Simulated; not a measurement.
# PuB2, PBE: a self-consistent calculation at fixed positions

Program: an electronic-structure code (development build), plane waves with its own PAW datasets. The cell matches entry 2310089 of the Crystallography Open Database, at 1.020 times its volume per atom.

## Input

Lengths are in Å, energies in eV and positions fractional. Keys for the starting density, mixing and convergence are left out.

```yaml
crystal:
  lattice:
    - [3.20147027, 0.0, 0.0]
    - [-1.60073513, 2.77255379, 0.0]
    - [0.0, 0.0, 3.92633146]
  atoms:
    - { symbol: Pu, position: [0.0, 0.0, 0.0] }
    - { symbol: B, position: [0.3333, 0.6667, 0.5] }
    - { symbol: B, position: [0.6666, 0.3333, 0.5] }
kpoints:
  mp_grid: { grid: [6, 6, 5], shift: [0.0, 0.0, 0.5] }
magnetization:
  spin_polarized: false
scf:
  occupations: { method: fermi_dirac, width: 0.0177 }
  lower_state_search: "off"
hamiltonian:
  pseudopotentials: { kind: paw }
  xc: pbe
basis:
  ecutwfc: 420
```

## Result

- Free energy: -15383.8390 eV per cell, -5127.9463 eV per atom (its zero depends on the PAW datasets)
- Energy extrapolated to zero smearing: -15383.8341 eV per cell
- Valence electrons: 22
- k-points at the start of the run: 39
- Spin: not polarised

Electrons near each atom are the smooth valence density's integral over a sphere (radii in Å: Pu 1.40, B 1.15). The spheres may overlap, only waves up to 11 Å⁻¹ are summed, and the values aren't ionic charges.

| Atom | Electrons |
|---|---|
| Pu 1 | 13.49 |
| B 2 | 3.10 |
| B 3 | 3.10 |

Long-wave Fourier components of the smooth valence density, as the integral over the cell of the density times exp(-iG·r), in electrons:

| h k l | d, Å | Re | Im |
|---|---|---|---|
| 0 0 1 | 3.926 | 6.09 | 0.00 |
| 1 0 0 | 2.773 | 5.27 | 0.00 |
| 1 -1 0 | 2.773 | 5.27 | 0.00 |
| 0 1 0 | 2.773 | 5.27 | 0.00 |
| 1 0 1 | 2.265 | 5.25 | 0.00 |
| 1 0 -1 | 2.265 | 5.25 | 0.00 |
| 1 -1 1 | 2.265 | 5.25 | 0.00 |
| 1 -1 -1 | 2.265 | 5.25 | 0.00 |
| 0 1 1 | 2.265 | 5.25 | 0.00 |
| 0 1 -1 | 2.265 | 5.25 | 0.00 |
| 0 0 2 | 1.963 | 4.12 | 0.00 |
| 1 0 2 | 1.602 | 1.42 | 0.00 |
| 1 0 -2 | 1.602 | 1.42 | 0.00 |
| 1 -1 2 | 1.602 | 1.42 | 0.00 |

This state isn't known to be the ground state.
